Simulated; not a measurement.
# Sc2Pd2Si2, a composed functional: a self-consistent calculation at fixed positions

Program: an electronic-structure code (development build), plane waves with its own PAW datasets. The cell is a slab in vacuum. It was generated, and needn't be a real material.

## Input

Lengths are in Å, energies in eV and positions fractional. Keys for the starting density, mixing and convergence are left out.

```yaml
crystal:
  lattice:
    - [4.038296, 0.0, 0.0]
    - [-0.046234, -6.539184, 0.0]
    - [0.0, 0.0, 11.603936]
  atoms:
    - { symbol: Sc, position: [0.405471, 0.49722, 0.255912] }
    - { symbol: Pd, position: [0.412596, 0.205771, 0.043914] }
    - { symbol: Pd, position: [0.401353, 0.785929, 0.048257] }
    - { symbol: Sc, position: [0.398766, 0.998738, 0.256273] }
    - { symbol: Si, position: [0.931675, 0.31144, 0.154051] }
    - { symbol: Si, position: [0.942851, 0.69334, 0.152949] }
kpoints:
  mp_grid: { grid: [5, 3, 1], shift: [0.5, 0.5, 0.0] }
magnetization:
  spin_polarized: false
scf:
  occupations: { method: gaussian, width: 0.0852 }
  lower_state_search: "off"
hamiltonian:
  pseudopotentials: { kind: paw }
  xc: { exchange: { b88: 0.42, rpw86: 0.58 }, correlation: vwn5 }
basis:
  ecutwfc: 420
```

## Result

- Free energy: -19777.7177 eV per cell, -3296.2863 eV per atom (its zero depends on the PAW datasets)
- Energy extrapolated to zero smearing: -19777.7015 eV per cell
- Valence electrons: 66
- k-points at the start of the run: 8
- Spin: not polarised

Electrons near each atom are the smooth valence density's integral over a sphere (radii in Å: Sc 1.40, Pd 1.40, Si 1.40). The spheres may overlap, only waves up to 11 Å⁻¹ are summed, and the values aren't ionic charges.

| Atom | Electrons |
|---|---|
| Sc 1 | 9.66 |
| Pd 2 | 17.25 |
| Pd 3 | 17.31 |
| Sc 4 | 9.41 |
| Si 5 | 3.46 |
| Si 6 | 3.54 |

Long-wave Fourier components of the smooth valence density, as its integral over the cell times exp(-iG·r), in electrons:

| h k l | d, Å | Re | Im |
|---|---|---|---|
| 0 0 1 | 11.604 | 37.0 | -36.9 |
| 0 1 0 | 6.539 | 5.82 | 0.14 |
| 0 0 2 | 5.802 | 6.15 | -21.7 |
| 0 1 1 | 5.697 | 6.73 | -0.37 |
| 0 1 -1 | 5.697 | 5.97 | 0.57 |
| 0 1 2 | 4.340 | 7.49 | -2.59 |
| 0 1 -2 | 4.340 | 5.94 | 2.24 |
| 1 0 0 | 4.038 | -32.1 | -22.8 |
| 0 0 3 | 3.868 | 15.5 | -6.57 |
| 1 0 1 | 3.814 | -31.3 | 2.48 |
| 1 0 -1 | 3.814 | -7.65 | -29.3 |
| 1 -1 0 | 3.447 | -7.11 | -4.63 |
| 1 1 0 | 3.425 | -5.29 | -3.66 |
| 0 1 3 | 3.329 | 5.97 | -5.40 |

This state isn't known to be the ground state.
